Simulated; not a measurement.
# La4O24Ba8Ru4, PBE: a self-consistent calculation at fixed positions

Program: an electronic-structure code (development build), plane waves with its own PAW datasets. The cell is a slab in vacuum. It was generated, and needn't be a real material.

## Input

Lengths are in Å, energies in eV and positions fractional. Keys for the starting density, mixing and convergence are left out.

```yaml
crystal:
  lattice:
    - [5.980817, 0.0, 0.0]
    - [2.96211, -5.188211, 0.0]
    - [0.0, 0.0, 29.608605]
  atoms:
    - { symbol: La, position: [0.159269, 0.72281, 0.100277] }
    - { symbol: La, position: [0.544312, 0.028811, 0.265151] }
    - { symbol: La, position: [0.880513, 0.35337, 0.425801] }
    - { symbol: La, position: [0.158434, 0.698167, 0.601961] }
    - { symbol: O, position: [0.362776, 0.872851, 0.05136] }
    - { symbol: O, position: [0.684415, 0.225403, 0.214067] }
    - { symbol: O, position: [0.023321, 0.540693, 0.382581] }
    - { symbol: O, position: [0.40422, 0.837529, 0.552868] }
    - { symbol: O, position: [0.993032, 0.496946, 0.142544] }
    - { symbol: O, position: [0.310487, 0.888857, 0.315038] }
    - { symbol: O, position: [0.650322, 0.206548, 0.485966] }
    - { symbol: O, position: [0.995252, 0.530246, 0.64276] }
    - { symbol: O, position: [0.526821, 0.515246, 0.148071] }
    - { symbol: O, position: [0.850653, 0.873786, 0.316401] }
    - { symbol: O, position: [0.19507, 0.197509, 0.478633] }
    - { symbol: O, position: [0.561206, 0.518551, 0.641237] }
    - { symbol: O, position: [0.916359, 0.826713, 0.039456] }
    - { symbol: O, position: [0.210448, 0.186564, 0.208792] }
    - { symbol: O, position: [0.53364, 0.522362, 0.377121] }
    - { symbol: O, position: [0.830972, 0.838603, 0.544758] }
    - { symbol: Ba, position: [0.516411, 0.059003, 0.140662] }
    - { symbol: Ba, position: [0.857723, 0.372323, 0.301861] }
    - { symbol: Ba, position: [0.201699, 0.686093, 0.481053] }
    - { symbol: Ba, position: [0.522045, 0.010938, 0.637263] }
    - { symbol: Ba, position: [0.847447, 0.376553, 0.052942] }
    - { symbol: Ba, position: [0.218921, 0.683772, 0.218964] }
    - { symbol: Ba, position: [0.505287, 0.045517, 0.388763] }
    - { symbol: Ba, position: [0.84061, 0.384369, 0.559747] }
    - { symbol: Ru, position: [0.528873, 0.074304, 0.01209] }
    - { symbol: Ru, position: [0.881844, 0.348423, 0.18316] }
    - { symbol: Ru, position: [0.194081, 0.703356, 0.349727] }
    - { symbol: Ru, position: [0.535999, 0.01703, 0.514531] }
    - { symbol: O, position: [0.39613, 0.320577, 0.059179] }
    - { symbol: O, position: [0.755983, 0.605664, 0.2249] }
    - { symbol: O, position: [0.032676, 0.004694, 0.390157] }
    - { symbol: O, position: [0.384165, 0.335267, 0.552353] }
    - { symbol: O, position: [0.988757, 0.142907, 0.129839] }
    - { symbol: O, position: [0.360235, 0.440399, 0.310731] }
    - { symbol: O, position: [0.686037, 0.741864, 0.46876] }
    - { symbol: O, position: [0.969222, 0.099262, 0.639244] }
kpoints:
  mp_grid: { grid: [4, 4, 1], shift: [0.5, 0.0, 0.0] }
magnetization:
  spin_polarized: false
scf:
  occupations: { method: gaussian, width: 0.0157 }
  lower_state_search: "off"
hamiltonian:
  pseudopotentials: { kind: paw }
  xc: pbe
basis:
  ecutwfc: 420
```

## Result

- Free energy: -109747.4058 eV per cell, -2743.6851 eV per atom (its zero depends on the PAW datasets)
- Energy extrapolated to zero smearing: -109747.4020 eV per cell
- Valence electrons: 332
- k-points at the start of the run: 8
- Spin: not polarised

Electrons near each atom are the smooth valence density's integral over a sphere (radii in Å: La 1.40, O 0.95, Ba 1.40, Ru 1.40). The spheres may overlap, only waves up to 11 Å⁻¹ are summed, and the values aren't ionic charges.

| Atom | Electrons |
|---|---|
| La 1 | 8.48 |
| La 2 | 8.44 |
| La 3 | 8.69 |
| La 4 | 8.56 |
| O 5 | 5.51 |
| O 6 | 5.72 |
| O 7 | 5.71 |
| O 8 | 5.65 |
| O 9 | 5.75 |
| O 10 | 5.69 |
| O 11 | 5.71 |
| O 12 | 5.53 |
| O 13 | 5.64 |
| O 14 | 5.67 |
| O 15 | 5.64 |
| O 16 | 5.41 |
| O 17 | 5.55 |
| O 18 | 5.73 |
| O 19 | 5.68 |
| O 20 | 5.78 |
| Ba 21 | 7.39 |
| Ba 22 | 7.39 |
| Ba 23 | 7.37 |
| Ba 24 | 7.32 |
| Ba 25 | 7.35 |
| Ba 26 | 7.37 |
| Ba 27 | 7.36 |
| Ba 28 | 7.39 |
| Ru 29 | 14.95 |
| Ru 30 | 16.60 |
| Ru 31 | 16.19 |
| Ru 32 | 16.28 |
| O 33 | 5.63 |
| O 34 | 5.74 |
| O 35 | 5.73 |
| O 36 | 5.64 |
| O 37 | 5.72 |
| O 38 | 5.73 |
| O 39 | 5.64 |
| O 40 | 5.42 |

Long-wave Fourier components of the smooth valence density, as the integral over the cell of the density times exp(-iG·r), in electrons:

| h k l | d, Å | Re | Im |
|---|---|---|---|
| 0 0 1 | 29.609 | -66.4 | -117 |
| 0 0 2 | 14.804 | 35.4 | -56.7 |
| 0 0 3 | 9.870 | 1.58 | 1.64 |
| 0 0 4 | 7.402 | -13.5 | -25.9 |
| 0 0 5 | 5.922 | 16.5 | -0.74 |
| 1 0 0 | 5.194 | -8.71 | 3.47 |
| 0 1 0 | 5.188 | 4.17 | -6.18 |
| 1 1 0 | 5.170 | -8.95 | 7.12 |
| 1 0 1 | 5.116 | 0.30 | -5.40 |
| 1 0 -1 | 5.116 | 3.31 | 11.7 |
| 0 1 1 | 5.110 | -6.18 | -6.02 |
| 0 1 -1 | 5.110 | 8.13 | -27.0 |
| 1 1 1 | 5.092 | -6.43 | -12.3 |
| 1 1 -1 | 5.092 | 6.63 | 5.15 |

This state isn't known to be the ground state.
